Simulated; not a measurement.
# Mg2H4, PBE: a self-consistent calculation at fixed positions

Program: an electronic-structure code (development build), plane waves with its own PAW datasets. The cell is strained, with displaced atoms. It was generated, and needn't be a real material.

## Input

Lengths are in Å, energies in eV and positions fractional. Keys for the starting density, mixing and convergence are left out.

```yaml
crystal:
  lattice:
    - [4.633389, -0.01229, 0.219052]
    - [-0.01229, 4.752024, 0.032922]
    - [0.145041, 0.021798, 2.98197]
  atoms:
    - { symbol: Mg, position: [0.021629, 2.0e-06, 0.973116] }
    - { symbol: Mg, position: [0.549762, 0.482446, 0.492354] }
    - { symbol: H, position: [0.298556, 0.307501, 0.037599] }
    - { symbol: H, position: [0.211188, 0.805994, 0.451629] }
    - { symbol: H, position: [0.71516, 0.714392, 0.024044] }
    - { symbol: H, position: [0.830546, 0.172649, 0.459864] }
kpoints:
  mp_grid: { grid: [4, 4, 6], shift: [0.5, 0.5, 0.0] }
magnetization:
  spin_polarized: false
scf:
  occupations: { method: fermi_dirac }
  lower_state_search: "off"
hamiltonian:
  pseudopotentials: { kind: paw }
  xc: pbe
basis:
  ecutwfc: 420
```

## Result

- Free energy: -3911.8769 eV per cell, -651.9795 eV per atom (its zero depends on the PAW datasets)
- Energy extrapolated to zero smearing: -3911.8769 eV per cell
- Valence electrons: 24
- k-points at the start of the run: 48
- Spin: not polarised

Electrons near each atom are the smooth valence density's integral over a sphere (radii in Å: Mg 1.40, H 0.66). The spheres may overlap, only waves up to 11 Å⁻¹ are summed, and the values aren't ionic charges.

| Atom | Electrons |
|---|---|
| Mg 1 | 9.07 |
| Mg 2 | 8.92 |
| H 3 | 0.67 |
| H 4 | 0.67 |
| H 5 | 0.69 |
| H 6 | 0.70 |

Long-wave Fourier components of the smooth valence density, as its integral over the cell times exp(-iG·r), in electrons:

| h k l | d, Å | Re | Im |
|---|---|---|---|
| 0 1 0 | 4.752 | 0.30 | -0.81 |
| 1 0 0 | 4.617 | 0.54 | 1.33 |
| 1 -1 0 | 3.322 | 14.5 | -3.78 |
| 1 1 0 | 3.301 | 14.7 | -2.41 |
| 0 0 1 | 2.972 | -0.06 | 0.08 |
| 1 0 1 | 2.615 | 12.1 | -1.50 |
| 0 1 1 | 2.536 | 11.9 | 2.09 |
| 0 1 -1 | 2.503 | 11.9 | -0.59 |
| 1 0 -1 | 2.397 | 11.3 | -4.03 |
| 0 2 0 | 2.376 | 10.7 | 1.41 |
| 2 0 0 | 2.309 | 9.26 | -5.04 |
| 1 1 1 | 2.300 | -2.15 | 1.20 |
| 1 -1 1 | 2.282 | 2.49 | 2.32 |
| 1 -1 -1 | 2.153 | 2.19 | 0.79 |

This state isn't known to be the ground state.
